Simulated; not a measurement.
# V2Mo2Li2O8, r2SCAN: a self-consistent calculation at fixed positions

Program: an electronic-structure code (development build), plane waves with its own PAW datasets. The cell is a known structure type with other elements put in, at an estimated volume. It was generated, and needn't be a real material.

## Input

Lengths are in Å, energies in eV and positions fractional. Keys for the starting density, mixing and convergence are left out.

```yaml
crystal:
  lattice:
    - [0.0, 5.958191, 0.0]
    - [5.796161, 0.0, 0.0]
    - [2.89808, 2.979095, -4.486589]
  atoms:
    - { symbol: V, position: [0.637, 0.387, 0.226] }
    - { symbol: V, position: [0.363, 0.613, 0.774] }
    - { symbol: Mo, position: [0.0, 0.0, 0.0] }
    - { symbol: Mo, position: [0.5, 0.0, 0.0] }
    - { symbol: Li, position: [0.0, 0.0, 0.5] }
    - { symbol: Li, position: [0.0, 0.5, 0.5] }
    - { symbol: O, position: [0.285, 0.275, 0.45] }
    - { symbol: O, position: [0.765, 0.275, 0.45] }
    - { symbol: O, position: [0.715, 0.725, 0.55] }
    - { symbol: O, position: [0.235, 0.725, 0.55] }
    - { symbol: O, position: [0.25, 0.23, 0.0] }
    - { symbol: O, position: [0.25, 0.77, 0.0] }
    - { symbol: O, position: [0.75, 0.23, 0.0] }
    - { symbol: O, position: [0.75, 0.77, 0.0] }
kpoints:
  mp_grid: { grid: [4, 4, 4], shift: [0.0, 0.0, 0.0] }
magnetization:
  spin_polarized: false
scf:
  occupations: { method: fermi_dirac }
  lower_state_search: "off"
hamiltonian:
  pseudopotentials: { kind: paw }
  xc: r2scan
basis:
  ecutwfc: 500
```

## Result

- Free energy: -20734.5997 eV per cell, -1481.0428 eV per atom (its zero depends on the PAW datasets)
- Energy extrapolated to zero smearing: -20734.4501 eV per cell
- Valence electrons: 108
- k-points at the start of the run: 18
- Spin: not polarised

Electrons near each atom are the smooth valence density's integral over a sphere (radii in Å: V 1.40, Mo 1.40, Li 1.40, O 0.95). The spheres may overlap, only waves up to 11 Å⁻¹ are summed, and the values aren't ionic charges.

| Atom | Electrons |
|---|---|
| V 1 | 13.76 |
| V 2 | 13.76 |
| Mo 3 | 12.99 |
| Mo 4 | 12.99 |
| Li 5 | 3.10 |
| Li 6 | 3.10 |
| O 7 | 5.70 |
| O 8 | 5.70 |
| O 9 | 5.70 |
| O 10 | 5.70 |
| O 11 | 5.85 |
| O 12 | 5.85 |
| O 13 | 5.85 |
| O 14 | 5.85 |

Long-wave Fourier components of the smooth valence density, as its integral over the cell times exp(-iG·r), in electrons:

| h k l | d, Å | Re | Im |
|---|---|---|---|
| 1 0 0 | 4.964 | -10.4 | 0.00 |
| 1 0 1 | 4.964 | 10.4 | 0.00 |
| 0 1 0 | 4.869 | 4.91 | 0.00 |
| 0 1 1 | 4.869 | 4.91 | 0.00 |
| 0 0 1 | 4.487 | 20.0 | 0.00 |
| 1 1 2 | 3.048 | -16.7 | 0.00 |
| 1 1 0 | 3.048 | 16.7 | 0.00 |
| 1 -1 -1 | 3.048 | 16.7 | 0.00 |
| 1 -1 1 | 3.048 | -16.7 | 0.00 |
| 2 0 1 | 2.979 | -4.96 | 0.00 |
| 0 2 1 | 2.898 | 27.6 | 0.00 |
| 1 0 -1 | 2.673 | -15.2 | 0.00 |
| 1 0 2 | 2.673 | 15.2 | 0.00 |
| 0 1 2 | 2.658 | 31.2 | 0.00 |

This state isn't known to be the ground state.
